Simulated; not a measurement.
# Hf2Pt, r2SCAN: a self-consistent calculation at fixed positions

Program: an electronic-structure code (development build), plane waves with its own PAW datasets. The cell is a known structure type with other elements put in, at an estimated volume. It was generated, and needn't be a real material.

## Input

Lengths are in Å, energies in eV and positions fractional. Keys for the starting density, mixing and convergence are left out.

```yaml
crystal:
  lattice:
    - [0.0, 3.238374, 0.0]
    - [3.238374, 0.0, 0.0]
    - [1.619187, 1.619187, -5.687614]
  atoms:
    - { symbol: Hf, position: [0.34, 0.34, 0.32] }
    - { symbol: Hf, position: [0.66, 0.66, 0.68] }
    - { symbol: Pt, position: [0.0, 0.0, 0.0] }
kpoints:
  mp_grid: { grid: [6, 6, 3], shift: [0.0, 0.0, 0.5] }
magnetization:
  spin_polarized: false
scf:
  occupations: { method: gaussian, width: 0.1242 }
  lower_state_search: "off"
hamiltonian:
  pseudopotentials: { kind: paw }
  xc: r2scan
basis:
  ecutwfc: 500
```

## Result

- Free energy: -44005.2434 eV per cell, -14668.4145 eV per atom (its zero depends on the PAW datasets)
- Energy extrapolated to zero smearing: -44005.2379 eV per cell
- Valence electrons: 70
- k-points at the start of the run: 34
- Spin: not polarised

Electrons near each atom are the smooth valence density's integral over a sphere (radii in Å: Hf 1.40, Pt 1.40). The spheres may overlap, only waves up to 11 Å⁻¹ are summed, and the values aren't ionic charges.

| Atom | Electrons |
|---|---|
| Hf 1 | 23.96 |
| Hf 2 | 23.96 |
| Pt 3 | 17.07 |

Long-wave Fourier components of the smooth valence density, as the integral over the cell of the density times exp(-iG·r), in electrons:

| h k l | d, Å | Re | Im |
|---|---|---|---|
| 0 0 1 | 5.688 | -3.99 | 0.00 |
| 0 1 0 | 3.115 | -7.76 | 0.00 |
| 0 1 1 | 3.115 | -7.75 | 0.00 |
| 1 0 0 | 3.115 | -7.76 | 0.00 |
| 1 0 1 | 3.115 | -7.75 | 0.00 |
| 0 0 2 | 2.844 | -10.9 | 0.00 |
| 0 1 2 | 2.462 | 38.4 | 0.00 |
| 0 1 -1 | 2.462 | 38.4 | 0.00 |
| 1 0 2 | 2.462 | 38.4 | 0.00 |
| 1 0 -1 | 2.462 | 38.4 | 0.00 |
| 1 1 1 | 2.290 | 35.8 | 0.00 |
| 1 -1 0 | 2.290 | 35.8 | 0.00 |
| 1 1 0 | 2.124 | -3.96 | 0.00 |
| 1 1 2 | 2.124 | -3.96 | 0.00 |

This state isn't known to be the ground state.
